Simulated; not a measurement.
# O6WSr2Ir, r2SCAN: a self-consistent calculation at fixed positions

Program: an electronic-structure code (development build), plane waves with its own PAW datasets. The cell is a known structure type with other elements put in, then strained and with its atoms displaced. It was generated, and needn't be a real material.

## Input

Lengths are in Å, energies in eV and positions fractional. Keys for the starting density, mixing and convergence are left out.

```yaml
crystal:
  lattice:
    - [-0.092576, 5.448301, 0.012336]
    - [5.534811, -0.092576, -0.039726]
    - [2.749402, 2.66908, -3.880904]
  atoms:
    - { symbol: O, position: [0.198801, 0.287185, 0.010115] }
    - { symbol: O, position: [0.304551, 0.791235, 0.986388] }
    - { symbol: O, position: [0.784356, 0.717254, 0.014538] }
    - { symbol: O, position: [0.705552, 0.219391, 0.023675] }
    - { symbol: O, position: [0.234632, 0.259536, 0.505823] }
    - { symbol: O, position: [0.76003, 0.736706, 0.51489] }
    - { symbol: W, position: [0.489711, 0.480814, 0.022934] }
    - { symbol: Sr, position: [0.756692, 0.268701, 0.496083] }
    - { symbol: Sr, position: [0.276833, 0.749602, 0.507111] }
    - { symbol: Ir, position: [0.997833, 0.023178, 0.012402] }
kpoints:
  mp_grid: { grid: [4, 4, 5], shift: [0.5, 0.5, 0.5] }
magnetization:
  spin_polarized: false
scf:
  occupations: { method: gaussian, width: 0.0338 }
  lower_state_search: "off"
hamiltonian:
  pseudopotentials: { kind: paw }
  xc: r2scan
basis:
  ecutwfc: 500
```

## Result

- Free energy: -32873.4379 eV per cell, -3287.3438 eV per atom (its zero depends on the PAW datasets)
- Energy extrapolated to zero smearing: -32873.4352 eV per cell
- Valence electrons: 87
- k-points at the start of the run: 40
- Spin: not polarised

Electrons near each atom are the smooth valence density's integral over a sphere (radii in Å: O 0.95, W 1.40, Sr 1.40, Ir 1.40). The spheres may overlap, only waves up to 11 Å⁻¹ are summed, and the values aren't ionic charges.

| Atom | Electrons |
|---|---|
| O 1 | 6.00 |
| O 2 | 5.78 |
| O 3 | 5.82 |
| O 4 | 5.90 |
| O 5 | 5.89 |
| O 6 | 5.85 |
| W 7 | 13.49 |
| Sr 8 | 8.13 |
| Sr 9 | 8.13 |
| Ir 10 | 17.05 |

Long-wave Fourier components of the smooth valence density, as its integral over the cell times exp(-iG·r), in electrons:

| h k l | d, Å | Re | Im |
|---|---|---|---|
| 0 1 1 | 4.530 | 2.46 | -2.50 |
| 0 1 0 | 4.469 | 1.43 | -2.96 |
| 1 0 0 | 4.462 | 2.57 | -0.08 |
| 1 0 1 | 4.444 | 4.06 | -0.10 |
| 1 -1 0 | 3.948 | 18.0 | 2.62 |
| 0 0 1 | 3.867 | 19.2 | -2.58 |
| 1 1 1 | 3.817 | 18.1 | -0.93 |
| 1 -1 -1 | 2.781 | 14.5 | 2.65 |
| 0 2 1 | 2.766 | 16.0 | -2.42 |
| 1 -1 1 | 2.744 | 14.1 | -0.36 |
| 1 1 2 | 2.726 | 14.3 | -3.91 |
| 2 0 1 | 2.723 | 17.0 | -2.09 |
| 1 1 0 | 2.707 | 13.4 | -2.35 |
| 1 -2 -1 | 2.390 | -2.80 | 2.37 |

This state isn't known to be the ground state.
